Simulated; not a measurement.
# Er3Co9, PBE: a self-consistent calculation at fixed positions

Program: an electronic-structure code (development build), plane waves with its own PAW datasets. The cell is strained, with displaced atoms. It was generated, and needn't be a real material.

## Input

Lengths are in Å, energies in eV and positions fractional. Keys for the starting density, mixing and convergence are left out.

```yaml
crystal:
  lattice:
    - [2.457351, 4.265677, 0.00035]
    - [-2.458467, 4.266322, -0.000174]
    - [-2.457243, 1.422483, 8.003616]
  atoms:
    - { symbol: Er, position: [0.152165, 0.783737, 0.424974] }
    - { symbol: Er, position: [0.860295, 0.274575, 0.590458] }
    - { symbol: Co, position: [0.536007, 0.993637, 0.502623] }
    - { symbol: Co, position: [0.312233, 0.311195, 0.997723] }
    - { symbol: Co, position: [0.615937, 0.69208, 0.974631] }
    - { symbol: Co, position: [0.608906, 0.810538, 0.266224] }
    - { symbol: Co, position: [0.586632, 0.334181, 0.21975] }
    - { symbol: Co, position: [0.096554, 0.313276, 0.227889] }
    - { symbol: Co, position: [0.379595, 0.179503, 0.75591] }
    - { symbol: Co, position: [0.945532, 0.654916, 0.779678] }
    - { symbol: Co, position: [0.435417, 0.609269, 0.773555] }
    - { symbol: Er, position: [0.997041, 0.975539, 0.997697] }
kpoints:
  mp_grid: { grid: [4, 5, 3], shift: [0.5, 0.0, 0.0] }
magnetization:
  spin_polarized: false
scf:
  occupations: { method: fermi_dirac }
  lower_state_search: "off"
hamiltonian:
  pseudopotentials: { kind: paw }
  xc: pbe
basis:
  ecutwfc: 420
```

## Result

- Free energy: -82392.4530 eV per cell, -6866.0377 eV per atom (its zero depends on the PAW datasets)
- Energy extrapolated to zero smearing: -82391.3710 eV per cell
- Valence electrons: 219
- k-points at the start of the run: 30
- Spin: not polarised

Electrons near each atom are the smooth valence density's integral over a sphere (radii in Å: Er 1.40, Co 1.39). The spheres may overlap, only waves up to 11 Å⁻¹ are summed, and the values aren't ionic charges.

| Atom | Electrons |
|---|---|
| Er 1 | 20.31 |
| Er 2 | 20.24 |
| Co 3 | 16.80 |
| Co 4 | 17.26 |
| Co 5 | 17.09 |
| Co 6 | 16.88 |
| Co 7 | 16.91 |
| Co 8 | 16.97 |
| Co 9 | 17.08 |
| Co 10 | 17.16 |
| Co 11 | 17.16 |
| Er 12 | 20.16 |

Long-wave Fourier components of the smooth valence density, as its integral over the cell times exp(-iG·r), in electrons:

| h k l | d, Å | Re | Im |
|---|---|---|---|
| 0 0 1 | 8.004 | 10.6 | 5.15 |
| 1 1 0 | 4.200 | -8.42 | -2.05 |
| 0 1 1 | 4.194 | -19.3 | -10.2 |
| 1 0 0 | 4.194 | -13.7 | -3.40 |
| 1 1 1 | 4.020 | -12.0 | 3.03 |
| 0 1 0 | 4.015 | 1.32 | -1.16 |
| 1 0 -1 | 4.014 | -6.35 | -7.20 |
| 0 0 2 | 4.002 | -5.74 | 7.33 |
| 1 1 -1 | 3.477 | -0.63 | 4.65 |
| 1 0 1 | 3.474 | 1.90 | -5.18 |
| 0 1 2 | 3.474 | -8.17 | 12.0 |
| 1 1 2 | 3.189 | 9.82 | -3.32 |
| 0 1 -1 | 3.187 | -8.52 | 6.95 |
| 1 0 -2 | 3.186 | -0.82 | 4.25 |

This state isn't known to be the ground state.
